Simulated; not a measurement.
# Cu4Yb4Si4, PBE: a self-consistent calculation at fixed positions

Program: an electronic-structure code (development build), plane waves with its own PAW datasets. The cell is a known structure type with other elements put in, then strained and with its atoms displaced. It was generated, and needn't be a real material.

## Input

Lengths are in Å, energies in eV and positions fractional. Keys for the starting density, mixing and convergence are left out.

```yaml
crystal:
  lattice:
    - [6.695554, -0.001045, -0.006131]
    - [-0.000648, 4.16378, 0.0]
    - [-0.006749, 0.0, 7.379791]
  atoms:
    - { symbol: Cu, position: [0.169934, 0.237626, 0.571892] }
    - { symbol: Cu, position: [0.333523, 0.737949, 0.055237] }
    - { symbol: Cu, position: [0.657489, 0.233593, 0.929853] }
    - { symbol: Cu, position: [0.839074, 0.756241, 0.440883] }
    - { symbol: Yb, position: [0.505545, 0.226926, 0.313899] }
    - { symbol: Yb, position: [0.002725, 0.756002, 0.817726] }
    - { symbol: Yb, position: [0.989949, 0.259857, 0.166811] }
    - { symbol: Yb, position: [0.478337, 0.758899, 0.676615] }
    - { symbol: Si, position: [0.789075, 0.273604, 0.610186] }
    - { symbol: Si, position: [0.714979, 0.734191, 0.105565] }
    - { symbol: Si, position: [0.281551, 0.255748, 0.90036] }
    - { symbol: Si, position: [0.215493, 0.731709, 0.408261] }
kpoints:
  mp_grid: { grid: [3, 4, 3], shift: [0.5, 0.0, 0.0] }
magnetization:
  spin_polarized: false
scf:
  occupations: { method: fermi_dirac }
  lower_state_search: "off"
hamiltonian:
  pseudopotentials: { kind: paw }
  xc: pbe
basis:
  ecutwfc: 420
```

## Result

- Free energy: -84229.3505 eV per cell, -7019.1125 eV per atom (its zero depends on the PAW datasets)
- Energy extrapolated to zero smearing: -84229.1020 eV per cell
- Valence electrons: 188
- k-points at the start of the run: 19
- Spin: not polarised

Electrons near each atom are the smooth valence density's integral over a sphere (radii in Å: Cu 1.40, Yb 1.40, Si 1.40). The spheres may overlap, only waves up to 11 Å⁻¹ are summed, and the values aren't ionic charges.

| Atom | Electrons |
|---|---|
| Cu 1 | 18.78 |
| Cu 2 | 18.75 |
| Cu 3 | 18.74 |
| Cu 4 | 18.70 |
| Yb 5 | 22.14 |
| Yb 6 | 22.19 |
| Yb 7 | 22.18 |
| Yb 8 | 22.18 |
| Si 9 | 3.47 |
| Si 10 | 3.52 |
| Si 11 | 3.60 |
| Si 12 | 3.50 |

Long-wave Fourier components of the smooth valence density, as its integral over the cell times exp(-iG·r), in electrons:

| h k l | d, Å | Re | Im |
|---|---|---|---|
| 0 0 1 | 7.380 | 1.91 | 3.55 |
| 1 0 0 | 6.696 | -0.36 | -2.28 |
| 1 0 -1 | 4.963 | -3.88 | -0.40 |
| 1 0 1 | 4.954 | 6.76 | 1.55 |
| 0 1 0 | 4.164 | 4.89 | 0.30 |
| 0 0 2 | 3.690 | 0.64 | -3.31 |
| 0 1 -1 | 3.626 | 33.4 | -4.26 |
| 0 1 1 | 3.626 | -39.3 | -1.21 |
| 1 -1 0 | 3.536 | -7.52 | 0.05 |
| 1 1 0 | 3.535 | 0.60 | 3.01 |
| 2 0 0 | 3.348 | 35.1 | 5.20 |
| 1 0 -2 | 3.234 | 34.7 | 2.03 |
| 1 0 2 | 3.229 | -31.4 | -3.14 |
| 1 -1 -1 | 3.190 | -42.4 | 1.92 |

This state isn't known to be the ground state.
